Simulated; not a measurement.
# Te2Li2Be2, a composed functional: a self-consistent calculation at fixed positions

Program: an electronic-structure code (development build), plane waves with its own PAW datasets. The cell is a known structure type with other elements put in, at an estimated volume. It was generated, and needn't be a real material.

## Input

Lengths are in Å, energies in eV and positions fractional. Keys for the starting density, mixing and convergence are left out.

```yaml
crystal:
  lattice:
    - [4.120145, 0.0, 0.0]
    - [0.0, 4.120145, 0.0]
    - [0.0, 0.0, 6.834671]
  atoms:
    - { symbol: Te, position: [0.0, 0.5, 0.7783] }
    - { symbol: Te, position: [0.5, 0.0, 0.2217] }
    - { symbol: Li, position: [0.0, 0.5, 0.353] }
    - { symbol: Li, position: [0.5, 0.0, 0.647] }
    - { symbol: Be, position: [0.0, 0.0, 0.0] }
    - { symbol: Be, position: [0.5, 0.5, 0.0] }
kpoints:
  mp_grid: { grid: [3, 3, 2], shift: [0, 0, 0] }
magnetization:
  spin_polarized: false
scf:
  occupations: { method: fermi_dirac }
hamiltonian:
  pseudopotentials: { kind: paw }
  xc:
    exchange: pbe
    correlation: pbe
    exx: { coeff: 0.234, omega: 0.107 }
basis:
  ecutwfc: 420
```

## Result

The hybrid ran on the mesh above. Its free energy and density were then corrected to a 5×5×3 mesh, by adding the change that a PBE run showed between the two meshes.

- Free energy: -14563.5323 eV per cell, -2427.2554 eV per atom (its zero depends on the PAW datasets)
- Valence electrons: 42
- k-points at the start of the run: 6
- Spin: not polarised

Electrons near each atom are the smooth valence density's integral over a sphere (radii in Å: Te 1.40, Li 1.40, Be 1.31). The spheres may overlap, only waves up to 11 Å⁻¹ are summed, and the values aren't ionic charges.

| Atom | Electrons |
|---|---|
| Te 1 | 14.20 |
| Te 2 | 14.20 |
| Li 3 | 2.51 |
| Li 4 | 2.51 |
| Be 5 | 1.70 |
| Be 6 | 1.70 |

Long-wave Fourier components of the smooth valence density, as its integral over the cell times exp(-iG·r), in electrons:

| h k l | d, Å | Re | Im |
|---|---|---|---|
| 0 0 1 | 6.835 | 4.98 | 0.00 |
| 0 1 1 | 3.529 | 0.00 | -17.8 |
| 0 1 -1 | 3.529 | 0.00 | 17.8 |
| 1 0 1 | 3.529 | 0.00 | 17.8 |
| 1 0 -1 | 3.529 | 0.00 | -17.8 |
| 0 0 2 | 3.417 | -19.1 | 0.00 |
| 1 1 0 | 2.913 | -20.9 | 0.00 |
| 1 -1 0 | 2.913 | -20.9 | 0.00 |
| 1 1 1 | 2.680 | -0.30 | 0.00 |
| 1 1 -1 | 2.680 | -0.30 | 0.00 |
| 1 -1 1 | 2.680 | -0.30 | 0.00 |
| 1 -1 -1 | 2.680 | -0.30 | 0.00 |
| 0 1 2 | 2.630 | 0.00 | -8.96 |
| 0 1 -2 | 2.630 | 0.00 | 8.96 |

This state isn't known to be the ground state.
